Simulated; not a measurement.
# Au2Br6Cs2, PBE: a self-consistent calculation at fixed positions

Program: an electronic-structure code (development build), plane waves with its own PAW datasets. The cell is strained, with displaced atoms. It was generated, and needn't be a real material.

## Input

Lengths are in Å, energies in eV and positions fractional. Keys for the starting density, mixing and convergence are left out.

```yaml
crystal:
  lattice:
    - [-0.005501, 8.211848, -0.214882]
    - [7.862919, -0.005501, 0.253912]
    - [3.743689, 4.259753, -5.725786]
  atoms:
    - { symbol: Au, position: [0.000747, 0.994258, 0.998958] }
    - { symbol: Au, position: [0.496846, 0.496518, 0.005213] }
    - { symbol: Br, position: [0.225101, 0.219598, 0.000978] }
    - { symbol: Br, position: [0.225048, 0.771129, 0.996852] }
    - { symbol: Br, position: [0.77986, 0.767352, 0.998787] }
    - { symbol: Br, position: [0.774866, 0.220358, 0.996625] }
    - { symbol: Br, position: [0.711453, 0.716233, 0.577144] }
    - { symbol: Br, position: [0.292278, 0.282221, 0.439244] }
    - { symbol: Cs, position: [0.737607, 0.238709, 0.504022] }
    - { symbol: Cs, position: [0.242451, 0.744423, 0.505025] }
kpoints:
  mp_grid: { grid: [3, 3, 3], shift: [0.5, 0.0, 0.0] }
magnetization:
  spin_polarized: false
scf:
  occupations: { method: gaussian, width: 0.2197 }
  lower_state_search: "off"
hamiltonian:
  pseudopotentials: { kind: paw }
  xc: pbe
basis:
  ecutwfc: 420
```

## Result

- Free energy: -54348.2681 eV per cell, -5434.8268 eV per atom (its zero depends on the PAW datasets)
- Energy extrapolated to zero smearing: -54348.2668 eV per cell
- Valence electrons: 98
- k-points at the start of the run: 14
- Spin: not polarised

Electrons near each atom are the smooth valence density's integral over a sphere (radii in Å: Au 1.40, Br 1.40, Cs 1.40). The spheres may overlap, only waves up to 11 Å⁻¹ are summed, and the values aren't ionic charges.

| Atom | Electrons |
|---|---|
| Au 1 | 17.75 |
| Au 2 | 17.73 |
| Br 3 | 6.03 |
| Br 4 | 6.03 |
| Br 5 | 6.04 |
| Br 6 | 6.02 |
| Br 7 | 6.09 |
| Br 8 | 6.08 |
| Cs 9 | 6.67 |
| Cs 10 | 6.67 |

Long-wave Fourier components of the smooth valence density, as its integral over the cell times exp(-iG·r), in electrons:

| h k l | d, Å | Re | Im |
|---|---|---|---|
| 1 0 1 | 6.845 | 1.89 | 0.41 |
| 0 1 0 | 6.681 | 1.38 | 0.35 |
| 1 0 0 | 6.508 | 0.62 | -0.42 |
| 0 1 1 | 6.291 | 0.53 | 1.16 |
| 0 0 1 | 5.730 | 32.1 | 0.68 |
| 1 1 1 | 5.675 | 31.6 | -0.73 |
| 1 -1 0 | 5.668 | 31.6 | -1.35 |
| 1 -1 1 | 4.209 | 31.0 | -1.07 |
| 2 0 1 | 4.101 | 30.3 | 0.41 |
| 1 1 0 | 4.052 | 30.5 | 2.22 |
| 1 1 2 | 4.013 | 30.2 | 2.06 |
| 0 2 1 | 3.925 | 29.5 | 0.36 |
| 1 -1 -1 | 3.872 | 29.8 | -0.24 |
| 2 -1 1 | 3.543 | -3.23 | -0.33 |

This state isn't known to be the ground state.
